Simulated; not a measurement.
# Nd6Ge4Se4, LDA: a self-consistent calculation at fixed positions

Program: an electronic-structure code (development build), plane waves with its own PAW datasets. The cell is a stack of two films. It was generated, and needn't be a real material.

## Input

Lengths are in Å, energies in eV and positions fractional. Keys for the starting density, mixing and convergence are left out.

```yaml
crystal:
  lattice:
    - [5.292907, 0.089018, 0.014681]
    - [-0.064867, -3.756232, -0.004232]
    - [0.058788, 0.023256, 20.560508]
  atoms:
    - { symbol: Nd, position: [0.272567, 0.800369, 0.053517] }
    - { symbol: Nd, position: [0.31075, 0.437086, 0.225099] }
    - { symbol: Nd, position: [0.314652, 0.879515, 0.390957] }
    - { symbol: Nd, position: [0.779672, 0.441913, 0.11738] }
    - { symbol: Nd, position: [0.812138, 0.897278, 0.29341] }
    - { symbol: Nd, position: [0.83977, 0.432715, 0.452183] }
    - { symbol: Ge, position: [0.026053, 0.680498, 0.592366] }
    - { symbol: Ge, position: [0.789974, 0.192915, 0.942099] }
    - { symbol: Ge, position: [0.480855, 0.205275, 0.700294] }
    - { symbol: Ge, position: [0.282616, 0.755871, 0.818559] }
    - { symbol: Se, position: [0.350642, 0.68424, 0.921752] }
    - { symbol: Se, position: [0.342939, 0.228677, 0.609889] }
    - { symbol: Se, position: [0.901025, 0.203699, 0.836988] }
    - { symbol: Se, position: [0.886707, 0.77759, 0.705496] }
kpoints:
  mp_grid: { grid: [4, 5, 1], shift: [0.0, 0.0, 0.5] }
magnetization:
  spin_polarized: false
scf:
  occupations: { method: cold, width: 0.0929 }
  lower_state_search: "off"
hamiltonian:
  pseudopotentials: { kind: paw }
  xc: lda
total_charge: 1
basis:
  ecutwfc: 420
```

## Result

- Free energy: -81255.1839 eV per cell, -5803.9417 eV per atom (its zero depends on the PAW datasets)
- Energy extrapolated to zero smearing: -81255.1070 eV per cell
- Valence electrons: 203
- k-points at the start of the run: 11
- Spin: not polarised

Electrons near each atom are the smooth valence density's integral over a sphere (radii in Å: Nd 1.40, Ge 1.40, Se 1.40). The spheres may overlap, only waves up to 11 Å⁻¹ are summed, and the values aren't ionic charges.

| Atom | Electrons |
|---|---|
| Nd 1 | 11.57 |
| Nd 2 | 11.53 |
| Nd 3 | 11.58 |
| Nd 4 | 11.56 |
| Nd 5 | 11.56 |
| Nd 6 | 11.53 |
| Ge 7 | 12.81 |
| Ge 8 | 12.70 |
| Ge 9 | 13.15 |
| Ge 10 | 12.83 |
| Se 11 | 15.17 |
| Se 12 | 15.44 |
| Se 13 | 15.03 |
| Se 14 | 14.90 |

Long-wave Fourier components of the smooth valence density, as its integral over the cell times exp(-iG·r), in electrons:

| h k l | d, Å | Re | Im |
|---|---|---|---|
| 0 0 1 | 20.560 | 6.34 | 31.4 |
| 0 0 2 | 10.280 | -11.8 | 4.00 |
| 0 0 3 | 6.853 | 11.5 | 11.0 |
| 1 0 0 | 5.290 | 8.52 | -10.0 |
| 0 0 4 | 5.140 | -25.5 | 9.97 |
| 1 0 1 | 5.130 | -0.93 | 6.60 |
| 1 0 -1 | 5.117 | -12.4 | -3.56 |
| 1 0 2 | 4.715 | -4.21 | -1.06 |
| 1 0 -2 | 4.694 | 6.82 | -6.30 |
| 1 0 3 | 4.199 | -0.07 | -2.64 |
| 1 0 -3 | 4.177 | -26.4 | -1.36 |
| 0 0 5 | 4.112 | -2.09 | -16.5 |
| 0 1 0 | 3.755 | -2.82 | 8.55 |
| 1 0 4 | 3.697 | -16.3 | -4.54 |

This state isn't known to be the ground state.
